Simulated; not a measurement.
# RuNaO2, r2SCAN: a self-consistent calculation at fixed positions

Program: an electronic-structure code (development build), plane waves with its own PAW datasets. The cell is strained, with displaced atoms. It was generated, and needn't be a real material.

## Input

Lengths are in Å, energies in eV and positions fractional. Keys for the starting density, mixing and convergence are left out.

```yaml
crystal:
  lattice:
    - [1.493277, 2.578971, 0.010121]
    - [-1.488383, 2.576146, -0.005689]
    - [0.027164, -1.713709, 5.421148]
  atoms:
    - { symbol: Ru, position: [0.492742, 0.533721, 0.501343] }
    - { symbol: Na, position: [0.001157, 0.981842, 0.998706] }
    - { symbol: O, position: [0.233673, 0.231452, 0.712714] }
    - { symbol: O, position: [0.776895, 0.753726, 0.296657] }
kpoints:
  mp_grid: { grid: [7, 7, 4], shift: [0.0, 0.0, 0.0] }
magnetization:
  spin_polarized: false
scf:
  occupations: { method: methfessel_paxton, width: 0.0487 }
  lower_state_search: "off"
hamiltonian:
  pseudopotentials: { kind: paw }
  xc: r2scan
basis:
  ecutwfc: 500
```

## Result

- Free energy: -8516.0994 eV per cell, -2129.0248 eV per atom (its zero depends on the PAW datasets)
- Energy extrapolated to zero smearing: -8516.0996 eV per cell
- Valence electrons: 37
- k-points at the start of the run: 99
- Spin: not polarised

Electrons near each atom are the smooth valence density's integral over a sphere (radii in Å: Ru 1.40, Na 1.40, O 0.95). The spheres may overlap, only waves up to 11 Å⁻¹ are summed, and the values aren't ionic charges.

| Atom | Electrons |
|---|---|
| Ru 1 | 15.61 |
| Na 2 | 8.56 |
| O 3 | 5.77 |
| O 4 | 5.78 |

Long-wave Fourier components of the smooth valence density, as the integral over the cell of the density times exp(-iG·r), in electrons:

| h k l | d, Å | Re | Im |
|---|---|---|---|
| 0 0 1 | 5.422 | -8.30 | 0.27 |
| 0 0 2 | 2.711 | 7.77 | 0.39 |
| 1 0 0 | 2.555 | -0.89 | -0.45 |
| 1 1 -1 | 2.545 | -1.43 | 1.91 |
| 0 1 0 | 2.544 | -1.26 | 2.43 |
| 0 1 -1 | 2.464 | 6.19 | -1.53 |
| 1 1 0 | 2.458 | 6.23 | -0.76 |
| 1 0 -1 | 2.455 | 6.26 | 0.36 |
| 1 0 1 | 2.190 | 18.6 | -0.14 |
| 1 1 -2 | 2.175 | 18.6 | -0.02 |
| 0 1 1 | 2.170 | 18.4 | -0.65 |
| 0 1 -2 | 2.029 | 2.14 | 1.99 |
| 1 1 1 | 2.022 | 2.19 | 1.62 |
| 1 0 -2 | 2.013 | 1.71 | -0.44 |

This state isn't known to be the ground state.
